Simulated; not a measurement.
# F6KTl2Mo, r2SCAN: a self-consistent calculation at fixed positions

Program: an electronic-structure code (development build), plane waves with its own PAW datasets. The cell matches entry 1527541 of the Crystallography Open Database, at 0.983 times its volume per atom.

## Input

Lengths are in Å, energies in eV and positions fractional. Keys for the starting density, mixing and convergence are left out.

```yaml
crystal:
  lattice:
    - [0.0, 4.46211, 4.46211]
    - [4.46211, 0.0, 4.46211]
    - [4.46211, 4.46211, 0.0]
  atoms:
    - { symbol: F, position: [0.773, 0.227, 0.227] }
    - { symbol: F, position: [0.227, 0.773, 0.227] }
    - { symbol: F, position: [0.227, 0.773, 0.773] }
    - { symbol: F, position: [0.773, 0.227, 0.773] }
    - { symbol: F, position: [0.227, 0.227, 0.773] }
    - { symbol: F, position: [0.773, 0.773, 0.227] }
    - { symbol: K, position: [0.5, 0.5, 0.5] }
    - { symbol: Tl, position: [0.25, 0.25, 0.25] }
    - { symbol: Tl, position: [0.75, 0.75, 0.75] }
    - { symbol: Mo, position: [0.0, 0.0, 0.0] }
kpoints:
  mp_grid: { grid: [4, 4, 4], shift: [0.0, 0.0, 0.0] }
magnetization:
  spin_polarized: false
scf:
  occupations: { method: fermi_dirac }
  lower_state_search: "off"
hamiltonian:
  pseudopotentials: { kind: paw }
  xc: r2scan
basis:
  ecutwfc: 500
```

## Result

- Free energy: -34290.7948 eV per cell, -3429.0795 eV per atom (its zero depends on the PAW datasets)
- Energy extrapolated to zero smearing: -34290.5875 eV per cell
- Valence electrons: 91
- k-points at the start of the run: 8
- Spin: not polarised

Electrons near each atom are the smooth valence density's integral over a sphere (radii in Å: F 0.96, K 1.40, Tl 1.40, Mo 1.40). The spheres may overlap, only waves up to 11 Å⁻¹ are summed, and the values aren't ionic charges.

| Atom | Electrons |
|---|---|
| F 1 | 6.74 |
| F 2 | 6.74 |
| F 3 | 6.74 |
| F 4 | 6.74 |
| F 5 | 6.74 |
| F 6 | 6.74 |
| K 7 | 7.97 |
| Tl 8 | 11.08 |
| Tl 9 | 11.08 |
| Mo 10 | 12.90 |

Long-wave Fourier components of the smooth valence density, as its integral over the cell times exp(-iG·r), in electrons:

| h k l | d, Å | Re | Im |
|---|---|---|---|
| 0 0 1 | 5.152 | 9.48 | 0.00 |
| 0 1 0 | 5.152 | 9.48 | 0.00 |
| 1 0 0 | 5.152 | 9.48 | 0.00 |
| 1 1 1 | 5.152 | 9.48 | 0.00 |
| 0 1 1 | 4.462 | 11.4 | 0.00 |
| 1 0 1 | 4.462 | 11.4 | 0.00 |
| 1 1 0 | 4.462 | 11.4 | 0.00 |
| 0 1 -1 | 3.155 | 17.5 | 0.00 |
| 1 0 -1 | 3.155 | 17.5 | 0.00 |
| 1 1 2 | 3.155 | 17.5 | 0.00 |
| 1 2 1 | 3.155 | 17.5 | 0.00 |
| 1 -1 0 | 3.155 | 17.5 | 0.00 |
| 2 1 1 | 3.155 | 17.5 | 0.00 |
| 0 1 2 | 2.691 | 0.88 | 0.00 |

This state isn't known to be the ground state.
